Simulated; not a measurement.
# O4Pr4Ag4, PBE: a self-consistent calculation at fixed positions

Program: an electronic-structure code (development build), plane waves with its own PAW datasets. The cell is a known structure type with other elements put in, then strained and with its atoms displaced. It was generated, and needn't be a real material.

## Input

Lengths are in Å, energies in eV and positions fractional. Keys for the starting density, mixing and convergence are left out.

```yaml
crystal:
  lattice:
    - [-0.057602, 0.052735, 5.191767]
    - [4.455599, -4.494255, 2.495751]
    - [4.731008, 4.712061, -2.6003]
  atoms:
    - { symbol: O, position: [0.25794, 0.183688, 0.196399] }
    - { symbol: O, position: [0.580347, 0.192634, 0.811187] }
    - { symbol: O, position: [0.240508, 0.815159, 0.807821] }
    - { symbol: O, position: [0.943388, 0.810995, 0.20864] }
    - { symbol: Pr, position: [0.747125, 0.189493, 0.182289] }
    - { symbol: Pr, position: [0.073433, 0.179927, 0.816669] }
    - { symbol: Pr, position: [0.727089, 0.821626, 0.808728] }
    - { symbol: Pr, position: [0.449501, 0.808782, 0.189049] }
    - { symbol: Ag, position: [0.412978, 0.214607, 0.497912] }
    - { symbol: Ag, position: [0.381588, 0.522284, 0.800394] }
    - { symbol: Ag, position: [0.1056, 0.792094, 0.504075] }
    - { symbol: Ag, position: [0.097205, 0.49216, 0.211967] }
kpoints:
  mp_grid: { grid: [4, 3, 3], shift: [0.5, 0.0, 0.5] }
magnetization:
  spin_polarized: false
scf:
  occupations: { method: fermi_dirac }
  lower_state_search: "off"
hamiltonian:
  pseudopotentials: { kind: paw }
  xc: pbe
basis:
  ecutwfc: 420
```

## Result

- Free energy: -60369.5420 eV per cell, -5030.7952 eV per atom (its zero depends on the PAW datasets)
- Energy extrapolated to zero smearing: -60368.7005 eV per cell
- Valence electrons: 152
- k-points at the start of the run: 18
- Spin: not polarised

Electrons near each atom are the smooth valence density's integral over a sphere (radii in Å: O 0.95, Pr 1.40, Ag 1.40). The spheres may overlap, only waves up to 11 Å⁻¹ are summed, and the values aren't ionic charges.

| Atom | Electrons |
|---|---|
| O 1 | 5.73 |
| O 2 | 5.68 |
| O 3 | 5.79 |
| O 4 | 5.71 |
| Pr 5 | 10.50 |
| Pr 6 | 10.52 |
| Pr 7 | 10.51 |
| Pr 8 | 10.50 |
| Ag 9 | 18.33 |
| Ag 10 | 18.56 |
| Ag 11 | 18.44 |
| Ag 12 | 18.47 |

Long-wave Fourier components of the smooth valence density, as its integral over the cell times exp(-iG·r), in electrons:

| h k l | d, Å | Re | Im |
|---|---|---|---|
| 0 0 1 | 6.675 | -1.15 | -0.35 |
| 0 1 0 | 6.365 | -0.61 | 1.32 |
| 0 1 -1 | 4.625 | -4.92 | -1.87 |
| 0 1 1 | 4.589 | -11.2 | 0.90 |
| 1 0 0 | 4.568 | -1.29 | -32.8 |
| 1 0 -1 | 4.563 | -2.16 | 32.0 |
| 1 1 -1 | 4.486 | -0.48 | -38.8 |
| 1 1 0 | 4.473 | 1.24 | 33.2 |
| 0 0 2 | 3.338 | -27.9 | 2.35 |
| 1 0 1 | 3.284 | 1.10 | -5.41 |
| 1 0 -2 | 3.279 | -4.63 | 5.98 |
| 1 1 -2 | 3.256 | 4.09 | -2.57 |
| 1 1 1 | 3.242 | -0.09 | 4.81 |
| 1 -1 0 | 3.240 | -3.17 | -2.55 |

This state isn't known to be the ground state.
